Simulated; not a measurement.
# Gd2Pb2Au2Tb4Bi4, a composed functional: a self-consistent calculation at fixed positions

Program: an electronic-structure code (development build), plane waves with its own PAW datasets. The cell is a stack of two films. It was generated, and needn't be a real material.

## Input

Lengths are in Å, energies in eV and positions fractional. Keys for the starting density, mixing and convergence are left out.

```yaml
crystal:
  lattice:
    - [4.507272, 0.097526, 0.018273]
    - [2.169176, -3.725576, -0.011127]
    - [0.090461, 0.115831, 23.391661]
  atoms:
    - { symbol: Gd, position: [0.81455, 0.354156, 0.13147] }
    - { symbol: Gd, position: [0.121747, 0.680207, 0.323575] }
    - { symbol: Pb, position: [0.14792, 0.665262, 0.05053] }
    - { symbol: Pb, position: [0.476489, 0.99698, 0.233892] }
    - { symbol: Au, position: [0.464991, 0.998459, 0.089125] }
    - { symbol: Au, position: [0.818273, 0.350604, 0.275558] }
    - { symbol: Tb, position: [0.252301, 0.013506, 0.493428] }
    - { symbol: Tb, position: [0.569788, 0.368264, 0.646912] }
    - { symbol: Tb, position: [0.906075, 0.64982, 0.794701] }
    - { symbol: Tb, position: [0.232996, 0.022069, 0.938533] }
    - { symbol: Bi, position: [0.589628, 0.336573, 0.423997] }
    - { symbol: Bi, position: [0.915627, 0.666274, 0.568347] }
    - { symbol: Bi, position: [0.255276, 0.003836, 0.713587] }
    - { symbol: Bi, position: [0.569016, 0.335825, 0.86312] }
kpoints:
  mp_grid: { grid: [5, 5, 1], shift: [0.5, 0.0, 0.5] }
magnetization:
  spin_polarized: false
scf:
  occupations: { method: gaussian, width: 0.0597 }
hamiltonian:
  pseudopotentials: { kind: paw }
  xc: { exchange: r2scan, correlation: pbesol }
basis:
  ecutwfc: 500
```

## Result

- Free energy: -158488.7510 eV per cell, -11320.6251 eV per atom (its zero depends on the PAW datasets)
- Energy extrapolated to zero smearing: -158488.7318 eV per cell
- Valence electrons: 238
- k-points at the start of the run: 13
- Spin: not polarised

Electrons near each atom are the smooth valence density's integral over a sphere (radii in Å: Gd 1.40, Pb 1.40, Au 1.40, Tb 1.40, Bi 1.40). The spheres may overlap, only waves up to 11 Å⁻¹ are summed, and the values aren't ionic charges.

| Atom | Electrons |
|---|---|
| Gd 1 | 16.02 |
| Gd 2 | 15.97 |
| Pb 3 | 12.32 |
| Pb 4 | 12.24 |
| Au 5 | 18.22 |
| Au 6 | 18.18 |
| Tb 7 | 16.80 |
| Tb 8 | 16.80 |
| Tb 9 | 16.78 |
| Tb 10 | 16.70 |
| Bi 11 | 13.08 |
| Bi 12 | 13.14 |
| Bi 13 | 13.20 |
| Bi 14 | 13.23 |

Long-wave Fourier components of the smooth valence density, as its integral over the cell times exp(-iG·r), in electrons:

| h k l | d, Å | Re | Im |
|---|---|---|---|
| 0 0 1 | 23.390 | 3.76 | -11.3 |
| 0 0 2 | 11.695 | -10.0 | -9.71 |
| 0 0 3 | 7.797 | -2.59 | -2.47 |
| 0 0 4 | 5.848 | -2.78 | -23.4 |
| 0 0 5 | 4.678 | -42.8 | -20.2 |
| 1 0 0 | 3.944 | -6.61 | -5.64 |
| 0 0 6 | 3.898 | -18.2 | 31.8 |
| 1 0 1 | 3.897 | 4.62 | -5.86 |
| 1 0 -1 | 3.881 | -10.6 | -3.97 |
| 1 1 0 | 3.794 | 3.72 | -19.5 |
| 0 1 0 | 3.772 | 1.75 | -12.1 |
| 1 0 2 | 3.751 | 3.16 | -18.4 |
| 1 1 1 | 3.746 | -20.8 | -12.5 |
| 1 1 -1 | 3.745 | -3.76 | -4.76 |

This state isn't known to be the ground state.
